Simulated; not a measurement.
# La2Bi4O8I2, a composed functional: a self-consistent calculation at fixed positions

Program: an electronic-structure code (development build), plane waves with its own PAW datasets. The cell is a slab in vacuum. It was generated, and needn't be a real material.

## Input

Lengths are in Å, energies in eV and positions fractional. Keys for the starting density, mixing and convergence are left out.

```yaml
crystal:
  lattice:
    - [3.835332, 0.0, 0.0]
    - [0.129987, -10.709005, 0.0]
    - [0.0, 0.0, 16.445024]
  atoms:
    - { symbol: La, position: [0.96532, 0.004522, 0.017337] }
    - { symbol: La, position: [0.028651, 0.154572, 0.249465] }
    - { symbol: Bi, position: [0.498028, 0.304776, 0.068931] }
    - { symbol: Bi, position: [0.49562, 0.470268, 0.312516] }
    - { symbol: Bi, position: [0.416757, 0.877524, 0.190452] }
    - { symbol: Bi, position: [0.505985, 0.039752, 0.408015] }
    - { symbol: O, position: [0.025792, 0.222841, 0.104623] }
    - { symbol: O, position: [0.99256, 0.385311, 0.330353] }
    - { symbol: O, position: [0.528396, 0.304582, 0.215121] }
    - { symbol: O, position: [0.545373, 0.445148, 0.442996] }
    - { symbol: O, position: [0.009873, 0.959854, 0.189385] }
    - { symbol: O, position: [0.99415, 0.119794, 0.393572] }
    - { symbol: O, position: [0.547603, 0.868558, 0.063108] }
    - { symbol: O, position: [0.467503, 0.041669, 0.298842] }
    - { symbol: I, position: [0.976285, 0.584076, 0.130559] }
    - { symbol: I, position: [0.986241, 0.698343, 0.37636] }
kpoints:
  mp_grid: { grid: [5, 2, 1], shift: [0.5, 0.5, 0.0] }
magnetization:
  spin_polarized: false
scf:
  occupations: { method: fermi_dirac }
  lower_state_search: "off"
hamiltonian:
  pseudopotentials: { kind: paw }
  xc: { exchange: r2scan, correlation: pbe }
basis:
  ecutwfc: 500
```

## Result

- Free energy: -81765.3470 eV per cell, -5110.3342 eV per atom (its zero depends on the PAW datasets)
- Energy extrapolated to zero smearing: -81765.2047 eV per cell
- Valence electrons: 164
- k-points at the start of the run: 5
- Spin: not polarised

Electrons near each atom are the smooth valence density's integral over a sphere (radii in Å: La 1.40, Bi 1.40, O 0.95, I 1.40). The spheres may overlap, only waves up to 11 Å⁻¹ are summed, and the values aren't ionic charges.

| Atom | Electrons |
|---|---|
| La 1 | 8.12 |
| La 2 | 8.32 |
| Bi 3 | 12.69 |
| Bi 4 | 12.75 |
| Bi 5 | 13.21 |
| Bi 6 | 13.28 |
| O 7 | 5.72 |
| O 8 | 5.64 |
| O 9 | 5.62 |
| O 10 | 5.37 |
| O 11 | 5.96 |
| O 12 | 5.78 |
| O 13 | 5.66 |
| O 14 | 5.99 |
| I 15 | 15.07 |
| I 16 | 15.05 |

Long-wave Fourier components of the smooth valence density, as the integral over the cell of the density times exp(-iG·r), in electrons:

| h k l | d, Å | Re | Im |
|---|---|---|---|
| 0 0 1 | 16.445 | 9.29 | -111 |
| 0 1 0 | 10.709 | 9.60 | -11.5 |
| 0 1 1 | 8.974 | -0.54 | -6.40 |
| 0 1 -1 | 8.974 | 11.6 | -1.33 |
| 0 0 2 | 8.223 | -12.1 | 1.54 |
| 0 1 2 | 6.522 | 3.88 | -1.85 |
| 0 1 -2 | 6.522 | 3.78 | -0.14 |
| 0 0 3 | 5.482 | 12.5 | -37.7 |
| 0 2 0 | 5.354 | 17.7 | -0.17 |
| 0 2 1 | 5.091 | -10.6 | 4.17 |
| 0 2 -1 | 5.091 | -10.3 | 26.4 |
| 0 1 3 | 4.880 | 0.54 | -3.95 |
| 0 1 -3 | 4.880 | -4.48 | -13.3 |
| 0 2 2 | 4.487 | 13.3 | 10.4 |

This state isn't known to be the ground state.
